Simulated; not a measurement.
# Se7Os14, r2SCAN: a self-consistent calculation at fixed positions

Program: an electronic-structure code (development build), plane waves with its own PAW datasets. The cell is a slab in vacuum. It was generated, and needn't be a real material.

## Input

Lengths are in Å, energies in eV and positions fractional. Keys for the starting density, mixing and convergence are left out.

```yaml
crystal:
  lattice:
    - [4.418829, 0.0, 0.0]
    - [-2.133774, -3.822645, 0.0]
    - [0.0, 0.0, 42.36910754]
  atoms:
    - { symbol: Se, position: [0.177565, 0.846865, 0.2228618] }
    - { symbol: Se, position: [0.521661, 0.531285, 0.313846] }
    - { symbol: Se, position: [0.879714, 0.210401, 0.40650143] }
    - { symbol: Se, position: [0.198262, 0.883229, 0.49871666] }
    - { symbol: Se, position: [0.559932, 0.569838, 0.59208929] }
    - { symbol: Se, position: [0.918692, 0.272256, 0.68282159] }
    - { symbol: Se, position: [0.25514, 0.929665, 0.77697083] }
    - { symbol: Os, position: [0.492163, 0.48805, 0.24327048] }
    - { symbol: Os, position: [0.864263, 0.211527, 0.33747997] }
    - { symbol: Os, position: [0.214184, 0.87816, 0.43009104] }
    - { symbol: Os, position: [0.561943, 0.571257, 0.5205271] }
    - { symbol: Os, position: [0.891791, 0.223708, 0.61455164] }
    - { symbol: Os, position: [0.246126, 0.928849, 0.70757027] }
    - { symbol: Os, position: [0.597209, 0.61295, 0.79938213] }
    - { symbol: Os, position: [0.807823, 0.155828, 0.20061787] }
    - { symbol: Os, position: [0.188316, 0.877498, 0.29169999] }
    - { symbol: Os, position: [0.536605, 0.532985, 0.3832089] }
    - { symbol: Os, position: [0.887676, 0.210144, 0.47641415] }
    - { symbol: Os, position: [0.2284, 0.917748, 0.56948048] }
    - { symbol: Os, position: [0.577177, 0.575108, 0.66127728] }
    - { symbol: Os, position: [0.928362, 0.273262, 0.75447751] }
kpoints:
  mp_grid: { grid: [5, 5, 1], shift: [0.0, 0.0, 0.0] }
magnetization:
  spin_polarized: false
scf:
  occupations: { method: fermi_dirac }
  lower_state_search: "off"
hamiltonian:
  pseudopotentials: { kind: paw }
  xc: r2scan
efield:
  axis: 3
  dipole_correction: true
basis:
  ecutwfc: 500
```

## Result

- Free energy: -197867.7903 eV per cell, -9422.2757 eV per atom (its zero depends on the PAW datasets)
- Energy extrapolated to zero smearing: -197867.2061 eV per cell
- Valence electrons: 336
- k-points at the start of the run: 13
- Spin: not polarised

Electrons near each atom are the smooth valence density's integral over a sphere (radii in Å: Se 1.40, Os 1.40). The spheres may overlap, only waves up to 11 Å⁻¹ are summed, and the values aren't ionic charges.

| Atom | Electrons |
|---|---|
| Se 1 | 15.05 |
| Se 2 | 15.00 |
| Se 3 | 14.99 |
| Se 4 | 15.05 |
| Se 5 | 15.01 |
| Se 6 | 15.01 |
| Se 7 | 15.01 |
| Os 8 | 14.40 |
| Os 9 | 14.37 |
| Os 10 | 14.37 |
| Os 11 | 14.40 |
| Os 12 | 14.40 |
| Os 13 | 14.36 |
| Os 14 | 14.39 |
| Os 15 | 14.41 |
| Os 16 | 14.40 |
| Os 17 | 14.38 |
| Os 18 | 14.41 |
| Os 19 | 14.38 |
| Os 20 | 14.40 |
| Os 21 | 14.35 |

Long-wave Fourier components of the smooth valence density, as its integral over the cell times exp(-iG·r), in electrons:

| h k l | d, Å | Re | Im |
|---|---|---|---|
| 0 0 1 | 42.369 | -149 | -0.96 |
| 0 0 2 | 21.185 | -67.4 | -0.11 |
| 0 0 3 | 14.123 | 10.6 | 0.57 |
| 0 0 4 | 10.592 | 43.2 | 0.91 |
| 0 0 5 | 8.474 | 26.1 | -1.70 |
| 0 0 6 | 7.061 | -12.1 | 1.34 |
| 0 0 7 | 6.053 | -36.1 | -1.55 |
| 0 0 8 | 5.296 | -14.8 | 1.52 |
| 0 0 9 | 4.708 | 22.7 | -1.07 |
| 0 0 10 | 4.237 | 67.9 | 3.02 |
| 1 0 0 | 3.858 | 0.63 | -1.98 |
| 0 0 11 | 3.852 | -86.3 | -5.80 |
| 1 0 1 | 3.842 | -3.37 | 3.10 |
| 1 0 -1 | 3.842 | -1.38 | -5.45 |

This state isn't known to be the ground state.
